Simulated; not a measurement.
# Si2S2Hf2, a composed functional: a self-consistent calculation at fixed positions

Program: an electronic-structure code (development build), plane waves with its own PAW datasets. The cell matches entry 1538432 of the Crystallography Open Database, at 0.993 times its volume per atom.

## Input

Lengths are in Å, energies in eV and positions fractional. Keys for the starting density, mixing and convergence are left out.

```yaml
crystal:
  lattice:
    - [3.5116493, 0.0, 0.0]
    - [0.0, 3.5116493, 0.0]
    - [0.0, 0.0, 7.98102113]
  atoms:
    - { symbol: Si, position: [0.0, 0.0, 0.0] }
    - { symbol: Si, position: [0.5, 0.5, 0.0] }
    - { symbol: S, position: [0.0, 0.5, 0.615] }
    - { symbol: S, position: [0.5, 0.0, 0.385] }
    - { symbol: Hf, position: [0.0, 0.5, 0.269] }
    - { symbol: Hf, position: [0.5, 0.0, 0.731] }
kpoints:
  mp_grid: { grid: [5, 5, 3], shift: [0.0, 0.0, 0.5] }
magnetization:
  spin_polarized: false
scf:
  occupations: { method: fermi_dirac }
  lower_state_search: "off"
hamiltonian:
  pseudopotentials: { kind: paw }
  xc: { exchange: { rpbe: 0.79, b88: 0.21 }, correlation: pbesol }
basis:
  ecutwfc: 420
```

## Result

- Free energy: -34610.3681 eV per cell, -5768.3947 eV per atom (its zero depends on the PAW datasets)
- Energy extrapolated to zero smearing: -34610.3349 eV per cell
- Valence electrons: 72
- k-points at the start of the run: 12
- Spin: not polarised

Electrons near each atom are the smooth valence density's integral over a sphere (radii in Å: Si 1.40, S 1.32, Hf 1.40). The spheres may overlap, only waves up to 11 Å⁻¹ are summed, and the values aren't ionic charges.

| Atom | Electrons |
|---|---|
| Si 1 | 3.73 |
| Si 2 | 3.73 |
| S 3 | 5.54 |
| S 4 | 5.54 |
| Hf 5 | 24.07 |
| Hf 6 | 24.07 |

Long-wave Fourier components of the smooth valence density, as its integral over the cell times exp(-iG·r), in electrons:

| h k l | d, Å | Re | Im |
|---|---|---|---|
| 0 0 1 | 7.981 | -7.02 | 0.00 |
| 0 0 2 | 3.990 | -34.5 | 0.00 |
| 0 1 1 | 3.214 | 0.00 | 32.1 |
| 0 1 -1 | 3.214 | 0.00 | -32.1 |
| 1 0 1 | 3.214 | 0.00 | -32.1 |
| 1 0 -1 | 3.214 | 0.00 | 32.1 |
| 0 0 3 | 2.660 | 14.8 | 0.00 |
| 0 1 2 | 2.636 | 0.00 | -3.30 |
| 0 1 -2 | 2.636 | 0.00 | 3.30 |
| 1 0 2 | 2.636 | 0.00 | 3.30 |
| 1 0 -2 | 2.636 | 0.00 | -3.30 |
| 1 1 0 | 2.483 | -32.6 | 0.00 |
| 1 -1 0 | 2.483 | -32.6 | 0.00 |
| 1 1 1 | 2.371 | 6.66 | 0.00 |

This state isn't known to be the ground state.
